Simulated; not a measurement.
# AlGe5Yb3, r2SCAN: a self-consistent calculation at fixed positions

Program: an electronic-structure code (development build), plane waves with its own PAW datasets. The system is an isolated atom, molecule or cluster in a periodic box.

## Input

Lengths are in Å, energies in eV and positions fractional. Keys for the starting density, mixing and convergence are left out.

```yaml
crystal:
  lattice:
    - [16.995206, 0.0, 0.0]
    - [0.0, 15.073901, 0.0]
    - [0.0, 0.0, 16.438529]
  atoms:
    - { symbol: Al, position: [0.518768938, 0.451823251, 0.576361237] }
    - { symbol: Ge, position: [0.507918803, 0.376722486, 0.44543262] }
    - { symbol: Yb, position: [0.499073509, 0.55704806, 0.394778178] }
    - { symbol: Ge, position: [0.552407133, 0.610611744, 0.556832508] }
    - { symbol: Yb, position: [0.38656945, 0.623277514, 0.599966301] }
    - { symbol: Ge, position: [0.398002131, 0.44035893, 0.654550739] }
    - { symbol: Yb, position: [0.342673228, 0.386718734, 0.492254449] }
    - { symbol: Ge, position: [0.334134077, 0.571832114, 0.438800246] }
    - { symbol: Ge, position: [0.665865923, 0.546752758, 0.345449261] }
kpoints:
  mp_grid: { grid: [1, 1, 1], shift: [0.0, 0.0, 0.0] }
magnetization:
  spin_polarized: false
scf:
  occupations: { method: fermi_dirac }
  lower_state_search: standard
hamiltonian:
  pseudopotentials: { kind: paw }
  xc: r2scan
total_charge: -1
basis:
  ecutwfc: 500
```

## Result

- Free energy: -63464.2603 eV per cell, -7051.5845 eV per atom (its zero depends on the PAW datasets)
- Energy extrapolated to zero smearing: -63463.8646 eV per cell
- Valence electrons: 146
- k-points at the start of the run: 1
- Spin: not polarised

Electrons near each atom are the smooth valence density's integral over a sphere (radii in Å: Al 1.40, Ge 1.40, Yb 1.40). The spheres may overlap, only waves up to 11 Å⁻¹ are summed, and the values aren't ionic charges.

| Atom | Electrons |
|---|---|
| Al 1 | 2.11 |
| Ge 2 | 12.80 |
| Yb 3 | 21.99 |
| Ge 4 | 12.76 |
| Yb 5 | 21.99 |
| Ge 6 | 12.82 |
| Yb 7 | 21.99 |
| Ge 8 | 12.75 |
| Ge 9 | 12.44 |

Long-wave Fourier components of the smooth valence density, as its integral over the cell times exp(-iG·r), in electrons:

| h k l | d, Å | Re | Im |
|---|---|---|---|
| 1 0 0 | 16.995 | -110 | -37.8 |
| 0 0 1 | 16.439 | -119 | -5.54 |
| 0 1 0 | 15.074 | -119 | 12.6 |
| 1 0 1 | 11.816 | 108 | 37.9 |
| 1 0 -1 | 11.816 | 70.7 | 32.8 |
| 1 1 0 | 11.277 | 83.5 | 17.6 |
| 1 -1 0 | 11.277 | 94.6 | 39.1 |
| 0 1 1 | 11.110 | 93.8 | -0.22 |
| 0 1 -1 | 11.110 | 96.6 | -15.7 |
| 1 1 1 | 9.299 | -80.4 | -19.8 |
| 1 1 -1 | 9.299 | -53.2 | -18.8 |
| 1 -1 1 | 9.299 | -94.5 | -42.4 |
| 1 -1 -1 | 9.299 | -58.3 | -26.4 |
| 2 0 0 | 8.498 | 33.8 | 45.9 |

This state isn't known to be the ground state.
